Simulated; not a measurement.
# SiCs2F6, a composed functional: a self-consistent calculation at fixed positions

Program: an electronic-structure code (development build), plane waves with its own PAW datasets. The cell matches entry 1010285 of the Crystallography Open Database, at 0.986 times its volume per atom.

## Input

Lengths are in Å, energies in eV and positions fractional. Keys for the starting density, mixing and convergence are left out.

```yaml
crystal:
  lattice:
    - [0.0, 4.424146, 4.424146]
    - [4.424146, 0.0, 4.424146]
    - [4.424146, 4.424146, 0.0]
  atoms:
    - { symbol: Si, position: [0.0, 0.0, 0.0] }
    - { symbol: Cs, position: [0.25, 0.25, 0.25] }
    - { symbol: Cs, position: [0.75, 0.75, 0.75] }
    - { symbol: F, position: [0.79, 0.21, 0.21] }
    - { symbol: F, position: [0.21, 0.79, 0.21] }
    - { symbol: F, position: [0.21, 0.79, 0.79] }
    - { symbol: F, position: [0.79, 0.21, 0.79] }
    - { symbol: F, position: [0.21, 0.21, 0.79] }
    - { symbol: F, position: [0.79, 0.79, 0.21] }
kpoints:
  mp_grid: { grid: [4, 4, 4], shift: [0.0, 0.0, 0.0] }
magnetization:
  spin_polarized: false
scf:
  occupations: { method: fermi_dirac }
  lower_state_search: "off"
hamiltonian:
  pseudopotentials: { kind: paw }
  xc:
    exchange: { pbe: { weight: 1.0, kappa: 0.893, mu: 0.1612 } }
    correlation: pbe
basis:
  ecutwfc: 420
```

## Result

- Free energy: -16684.4611 eV per cell, -1853.8290 eV per atom (its zero depends on the PAW datasets)
- Energy extrapolated to zero smearing: -16684.4611 eV per cell
- Valence electrons: 64
- k-points at the start of the run: 8
- Spin: not polarised

Electrons near each atom are the smooth valence density's integral over a sphere (radii in Å: Si 1.40, Cs 1.40, F 0.96). The spheres may overlap, only waves up to 11 Å⁻¹ are summed, and the values aren't ionic charges.

| Atom | Electrons |
|---|---|
| Si 1 | 4.85 |
| Cs 2 | 6.70 |
| Cs 3 | 6.70 |
| F 4 | 6.70 |
| F 5 | 6.70 |
| F 6 | 6.70 |
| F 7 | 6.70 |
| F 8 | 6.70 |
| F 9 | 6.70 |

Long-wave Fourier components of the smooth valence density, as its integral over the cell times exp(-iG·r), in electrons:

| h k l | d, Å | Re | Im |
|---|---|---|---|
| 0 0 1 | 5.109 | 11.9 | 0.00 |
| 0 1 0 | 5.109 | 11.9 | 0.00 |
| 1 0 0 | 5.109 | 11.9 | 0.00 |
| 1 1 1 | 5.109 | 11.9 | 0.00 |
| 0 1 1 | 4.424 | 5.58 | 0.00 |
| 1 0 1 | 4.424 | 5.58 | 0.00 |
| 1 1 0 | 4.424 | 5.58 | 0.00 |
| 0 1 -1 | 3.128 | -1.01 | 0.00 |
| 1 0 -1 | 3.128 | -1.01 | 0.00 |
| 1 1 2 | 3.128 | -1.01 | 0.00 |
| 1 -1 0 | 3.128 | -1.01 | 0.00 |
| 1 2 1 | 3.128 | -1.01 | 0.00 |
| 2 1 1 | 3.128 | -1.01 | 0.00 |
| 0 1 2 | 2.668 | -1.42 | 0.00 |

This state isn't known to be the ground state.
